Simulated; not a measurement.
# O2S2Ca2Cu2, PBE +U: a self-consistent calculation at fixed positions

Program: an electronic-structure code (development build), plane waves with its own PAW datasets. The cell is a known structure type with other elements put in, then strained and with its atoms displaced. It was generated, and needn't be a real material.

## Input

Lengths are in Å, energies in eV and positions fractional. Keys for the starting density, mixing and convergence are left out.

```yaml
crystal:
  lattice:
    - [3.934502, 0.008508, -0.00899]
    - [0.008508, 3.831927, 0.000822]
    - [-0.019161, 0.001752, 8.229516]
  atoms:
    - { symbol: O, position: [0.271096, 0.758222, 0.005329], spin: 0.0 }
    - { symbol: O, position: [0.743682, 0.253017, 0.996584], spin: 0.0 }
    - { symbol: S, position: [0.233331, 0.250611, 0.670033], spin: 0.0 }
    - { symbol: S, position: [0.742084, 0.767958, 0.335852], spin: 0.0 }
    - { symbol: Ca, position: [0.253882, 0.231495, 0.154648], spin: 0.0 }
    - { symbol: Ca, position: [0.748901, 0.751696, 0.857236], spin: 0.0 }
    - { symbol: Cu, position: [0.24703, 0.751614, 0.489787], spin: 1.0 }
    - { symbol: Cu, position: [0.747922, 0.253701, 0.507244], spin: 1.0 }
kpoints:
  mp_grid: { grid: [5, 5, 3], shift: [0.5, 0.5, 0.5] }
magnetization:
  spin_polarized: true
scf:
  occupations: { method: methfessel_paxton, width: 0.0127 }
hamiltonian:
  pseudopotentials: { kind: paw }
  xc: pbe
  hubbard:
    projectors: all-electron-ortho-atomic
    sites: [{ species: Cu, l: d, u_eff: 1.12 }]
basis:
  ecutwfc: 420
```

## Result

- Free energy: -19827.9592 eV per cell, -2478.4949 eV per atom (its zero depends on the PAW datasets)
- Energy extrapolated to zero smearing: -19827.9592 eV per cell
- Valence electrons: 82
- k-points at the start of the run: 38
- Spin: collinear
- Total spin moment of the cell: about 1.2 μB

Electrons near each atom are the smooth valence density's integral over a sphere (radii in Å: O 0.95, S 1.32, Ca 1.40, Cu 1.40). The spheres may overlap, only waves up to 11 Å⁻¹ are summed, and the values aren't ionic charges. The spin moments are the program's own, from other spheres that don't overlap.

| Atom | Electrons | Spin moment, μB |
|---|---|---|
| O 1 | 5.54 | 0.50 |
| O 2 | 5.54 | 0.51 |
| S 3 | 5.37 | 0.03 |
| S 4 | 5.42 | 0.03 |
| Ca 5 | 8.59 | 0.00 |
| Ca 6 | 8.64 | 0.00 |
| Cu 7 | 18.69 | 0.03 |
| Cu 8 | 18.70 | 0.03 |

Long-wave Fourier components of the smooth valence density, as its integral over the cell times exp(-iG·r), in electrons:

| h k l | d, Å | Re | Im |
|---|---|---|---|
| 0 0 1 | 8.229 | -19.2 | -0.70 |
| 0 0 2 | 4.115 | 34.9 | 0.94 |
| 1 0 0 | 3.934 | -0.81 | 0.06 |
| 0 1 0 | 3.832 | 1.22 | 0.03 |
| 1 0 -1 | 3.556 | 5.33 | -0.24 |
| 1 0 1 | 3.543 | -7.61 | 0.85 |
| 0 1 1 | 3.474 | -1.86 | -0.60 |
| 0 1 -1 | 3.473 | 3.13 | 1.25 |
| 1 0 -2 | 2.850 | 11.1 | 1.16 |
| 1 0 2 | 2.837 | -12.4 | 0.86 |
| 0 1 2 | 2.805 | -17.1 | 0.58 |
| 0 1 -2 | 2.804 | 16.3 | 1.09 |
| 1 1 0 | 2.751 | 21.5 | -1.26 |
| 0 0 3 | 2.743 | -24.6 | -0.06 |

This state isn't known to be the ground state.
